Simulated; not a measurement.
# Ru4Si4Ho2, PBE: a self-consistent calculation at fixed positions

Program: an electronic-structure code (development build), plane waves with its own PAW datasets. The cell is strained, with displaced atoms. It was generated, and needn't be a real material.

## Input

Lengths are in Å, energies in eV and positions fractional. Keys for the starting density, mixing and convergence are left out.

```yaml
crystal:
  lattice:
    - [-2.070548, 6.219726, 4.769563]
    - [4.147412, 0.003038, -0.00122]
    - [2.076624, 2.093807, -4.793809]
  atoms:
    - { symbol: Ru, position: [0.346425, 0.205825, 0.873842] }
    - { symbol: Ru, position: [0.876892, 0.232851, 0.361529] }
    - { symbol: Ru, position: [0.110103, 0.746909, 0.637287] }
    - { symbol: Ru, position: [0.598745, 0.723998, 0.143306] }
    - { symbol: Si, position: [0.180391, 0.400268, 0.455518] }
    - { symbol: Si, position: [0.690889, 0.375119, 0.933409] }
    - { symbol: Si, position: [0.314548, 0.692044, 0.068449] }
    - { symbol: Si, position: [0.819134, 0.576113, 0.583203] }
    - { symbol: Ho, position: [0.021207, 0.105384, 0.959075] }
    - { symbol: Ho, position: [0.473279, 0.048515, 0.442112] }
kpoints:
  mp_grid: { grid: [3, 5, 4], shift: [0.0, 0.0, 0.0] }
magnetization:
  spin_polarized: false
scf:
  occupations: { method: fermi_dirac }
  lower_state_search: "off"
hamiltonian:
  pseudopotentials: { kind: paw }
  xc: pbe
basis:
  ecutwfc: 420
```

## Result

- Free energy: -48696.6675 eV per cell, -4869.6668 eV per atom (its zero depends on the PAW datasets)
- Energy extrapolated to zero smearing: -48695.9438 eV per cell
- Valence electrons: 122
- k-points at the start of the run: 31
- Spin: not polarised

Electrons near each atom are the smooth valence density's integral over a sphere (radii in Å: Ru 1.40, Si 1.40, Ho 1.40). The spheres may overlap, only waves up to 11 Å⁻¹ are summed, and the values aren't ionic charges.

| Atom | Electrons |
|---|---|
| Ru 1 | 15.74 |
| Ru 2 | 15.41 |
| Ru 3 | 15.64 |
| Ru 4 | 15.41 |
| Si 5 | 4.12 |
| Si 6 | 3.69 |
| Si 7 | 4.80 |
| Si 8 | 4.04 |
| Ho 9 | 19.13 |
| Ho 10 | 19.03 |

Long-wave Fourier components of the smooth valence density, as its integral over the cell times exp(-iG·r), in electrons:

| h k l | d, Å | Re | Im |
|---|---|---|---|
| 1 0 0 | 7.610 | 1.91 | -8.41 |
| 0 0 1 | 5.077 | 0.96 | -2.25 |
| 1 0 -1 | 4.787 | -18.4 | -16.8 |
| 1 0 1 | 3.821 | 25.8 | 10.5 |
| 1 -1 -1 | 3.807 | 18.9 | 5.30 |
| 0 1 0 | 3.805 | 24.4 | -13.8 |
| 2 0 0 | 3.805 | 27.0 | 1.27 |
| 0 1 1 | 3.648 | 0.07 | -5.15 |
| 1 -1 0 | 3.643 | -1.22 | -0.05 |
| 2 0 -1 | 3.471 | -5.31 | -1.64 |
| 1 1 0 | 3.205 | -3.81 | -13.5 |
| 2 -1 -1 | 3.204 | -2.06 | -3.77 |
| 1 1 1 | 2.938 | -8.14 | -12.9 |
| 2 -1 0 | 2.934 | -10.7 | 10.7 |

This state isn't known to be the ground state.
